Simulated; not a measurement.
# LiSb, RPBE: a self-consistent calculation at fixed positions

Program: an electronic-structure code (development build), plane waves with its own PAW datasets. The system is an isolated atom, molecule or cluster in a periodic box.

## Input

Lengths are in Å, energies in eV and positions fractional. Keys for the starting density, mixing and convergence are left out.

```yaml
crystal:
  lattice:
    - [12.640582, 0.0, 0.0]
    - [0.0, 13.457441, 0.0]
    - [0.0, 0.0, 10.622406]
  atoms:
    - { symbol: Li, position: [0.102413, 0.966555, 0.46533] }
    - { symbol: Sb, position: [0.018242, 0.164261, 0.328207] }
kpoints:
  mp_grid: { grid: [1, 1, 1], shift: [0.0, 0.0, 0.0] }
magnetization:
  spin_polarized: false
scf:
  occupations: { method: fermi_dirac }
  lower_state_search: "off"
hamiltonian:
  pseudopotentials: { kind: paw }
  xc: rpbe
basis:
  ecutwfc: 420
```

## Result

- Free energy: -6695.5102 eV per cell, -3347.7551 eV per atom (its zero depends on the PAW datasets)
- Energy extrapolated to zero smearing: -6695.3642 eV per cell
- Valence electrons: 18
- k-points at the start of the run: 1
- Spin: not polarised

Electrons near each atom are the smooth valence density's integral over a sphere (radii in Å: Li 1.40, Sb 1.40). The spheres may overlap, only waves up to 11 Å⁻¹ are summed, and the values aren't ionic charges.

| Atom | Electrons |
|---|---|
| Li 1 | 2.20 |
| Sb 2 | 12.85 |

Long-wave Fourier components of the smooth valence density, as its integral over the cell times exp(-iG·r), in electrons:

| h k l | d, Å | Re | Im |
|---|---|---|---|
| 0 1 0 | 13.457 | 10.1 | -12.3 |
| 1 0 0 | 12.641 | 16.7 | -3.17 |
| 0 0 1 | 10.622 | -9.26 | -13.4 |
| 1 1 0 | 9.213 | 8.06 | -14.0 |
| 1 -1 0 | 9.213 | 10.4 | 9.50 |
| 0 1 1 | 8.338 | -16.2 | -1.65 |
| 0 1 -1 | 8.338 | 4.71 | 12.2 |
| 1 0 1 | 8.132 | -10.2 | -10.5 |
| 1 0 -1 | 8.132 | -6.67 | 14.8 |
| 1 1 1 | 6.960 | -15.7 | 1.39 |
| 1 1 -1 | 6.960 | 6.39 | 12.2 |
| 1 -1 1 | 6.960 | 3.44 | -11.0 |
| 1 -1 -1 | 6.960 | -14.5 | 4.21 |
| 0 2 0 | 6.729 | -4.02 | -11.0 |

This state isn't known to be the ground state.
